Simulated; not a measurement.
# Mn3ZnN, r2SCAN: a self-consistent calculation at fixed positions

Program: an electronic-structure code (development build), plane waves with its own PAW datasets. The cell is a slab in vacuum. It was generated, and needn't be a real material.

## Input

Lengths are in Å, energies in eV and positions fractional. Keys for the starting density, mixing and convergence are left out.

```yaml
crystal:
  lattice:
    - [3.965708, 0.0, 0.0]
    - [-0.168147, -3.985597, 0.0]
    - [0.0, 0.0, 18.97777693]
  atoms:
    - { symbol: Mn, position: [0.988702, 0.528518, 0.55117485], spin: 4.5 }
    - { symbol: Mn, position: [0.519815, 0.493544, 0.4533805], spin: 4.5 }
    - { symbol: Mn, position: [0.431875, 0.999435, 0.54620978], spin: 4.5 }
    - { symbol: Zn, position: [0.970656, 0.017416, 0.44789229] }
    - { symbol: "N", position: [0.480529, 0.521017, 0.55210771] }
kpoints:
  mp_grid: { grid: [5, 5, 1], shift: [0.5, 0.5, 0.0] }
magnetization:
  spin_polarized: true
scf:
  occupations: { method: cold, width: 0.1061 }
hamiltonian:
  pseudopotentials: { kind: paw }
  xc: r2scan
efield:
  axis: 3
  dipole_correction: true
  amplitude: -0.289
basis:
  ecutwfc: 500
```

## Result

- Free energy: -15421.3585 eV per cell, -3084.2717 eV per atom (its zero depends on the PAW datasets)
- Energy extrapolated to zero smearing: -15421.3585 eV per cell
- Valence electrons: 62
- k-points at the start of the run: 13
- Spin: collinear
- Total spin moment of the cell: about 4.0 μB

Electrons near each atom are the smooth valence density's integral over a sphere (radii in Å: Mn 1.40, Zn 1.40, N 1.02). The spheres may overlap, only waves up to 11 Å⁻¹ are summed, and the values aren't ionic charges. The spin moments are the program's own, from other spheres that don't overlap.

| Atom | Electrons | Spin moment, μB |
|---|---|---|
| Mn 1 | 14.57 | -3.26 |
| Mn 2 | 14.44 | 3.29 |
| Mn 3 | 14.58 | 3.23 |
| Zn 4 | 11.23 | -0.06 |
| N 5 | 5.11 | -0.01 |

Long-wave Fourier components of the smooth valence density, as its integral over the cell times exp(-iG·r), in electrons:

| h k l | d, Å | Re | Im |
|---|---|---|---|
| 0 0 1 | 18.978 | -58.4 | 2.45 |
| 0 0 2 | 9.489 | 48.3 | -4.51 |
| 0 0 3 | 6.326 | -33.8 | 5.88 |
| 0 0 4 | 4.744 | 17.4 | -6.40 |
| 0 1 0 | 3.986 | -6.06 | 1.18 |
| 1 0 0 | 3.962 | -5.22 | -1.34 |
| 0 1 1 | 3.901 | 4.37 | -2.35 |
| 0 1 -1 | 3.901 | 7.03 | 0.14 |
| 1 0 1 | 3.879 | 7.40 | 0.97 |
| 1 0 -1 | 3.879 | 2.82 | 1.62 |
| 0 0 5 | 3.796 | -1.51 | 6.12 |
| 0 1 2 | 3.675 | -2.22 | 3.06 |
| 0 1 -2 | 3.675 | -7.14 | -1.26 |
| 1 0 2 | 3.656 | -9.07 | -0.61 |

This state isn't known to be the ground state.
